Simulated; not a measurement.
# Ni2, r2SCAN: a self-consistent calculation at fixed positions

Program: an electronic-structure code (development build), plane waves with its own PAW datasets. The system is an isolated atom, molecule or cluster in a periodic box.

## Input

Lengths are in Å, energies in eV and positions fractional. Keys for the starting density, mixing and convergence are left out.

```yaml
crystal:
  lattice:
    - [12.884353, 0.0, 0.0]
    - [0.0, 12.821844, 0.0]
    - [0.0, 0.0, 11.841907]
  atoms:
    - { symbol: Ni, position: [0.404404, 0.516233, 0.453594] }
    - { symbol: Ni, position: [0.267631, 0.338133, 0.481939] }
kpoints:
  mp_grid: { grid: [1, 1, 1], shift: [0.0, 0.0, 0.0] }
magnetization:
  spin_polarized: false
scf:
  occupations: { method: fermi_dirac }
  lower_state_search: "off"
hamiltonian:
  pseudopotentials: { kind: paw }
  xc: r2scan
basis:
  ecutwfc: 500
```

## Result

- Free energy: -11680.9812 eV per cell, -5840.4906 eV per atom (its zero depends on the PAW datasets)
- Energy extrapolated to zero smearing: -11680.6844 eV per cell
- Valence electrons: 36
- k-points at the start of the run: 1
- Spin: not polarised

Electrons near each atom are the smooth valence density's integral over a sphere (radii in Å: Ni 1.38). The spheres may overlap, only waves up to 11 Å⁻¹ are summed, and the values aren't ionic charges.

| Atom | Electrons |
|---|---|
| Ni 1 | 16.84 |
| Ni 2 | 16.84 |

Long-wave Fourier components of the smooth valence density, as its integral over the cell times exp(-iG·r), in electrons:

| h k l | d, Å | Re | Im |
|---|---|---|---|
| 1 0 0 | 12.884 | -16.6 | -27.6 |
| 0 1 0 | 12.822 | -26.9 | -13.3 |
| 0 0 1 | 11.842 | -34.3 | -7.05 |
| 1 1 0 | 9.088 | 1.60 | 19.3 |
| 1 -1 0 | 9.088 | 28.9 | 18.6 |
| 1 0 1 | 8.719 | 10.8 | 30.7 |
| 1 0 -1 | 8.719 | 20.3 | 22.1 |
| 0 1 1 | 8.699 | 24.4 | 18.9 |
| 0 1 -1 | 8.699 | 26.8 | 6.97 |
| 1 1 1 | 7.210 | 2.54 | -21.1 |
| 1 1 -1 | 7.210 | -4.60 | -15.7 |
| 1 -1 1 | 7.210 | -23.7 | -23.2 |
| 1 -1 -1 | 7.210 | -31.6 | -12.3 |
| 2 0 0 | 6.442 | -10.4 | 19.4 |

This state isn't known to be the ground state.
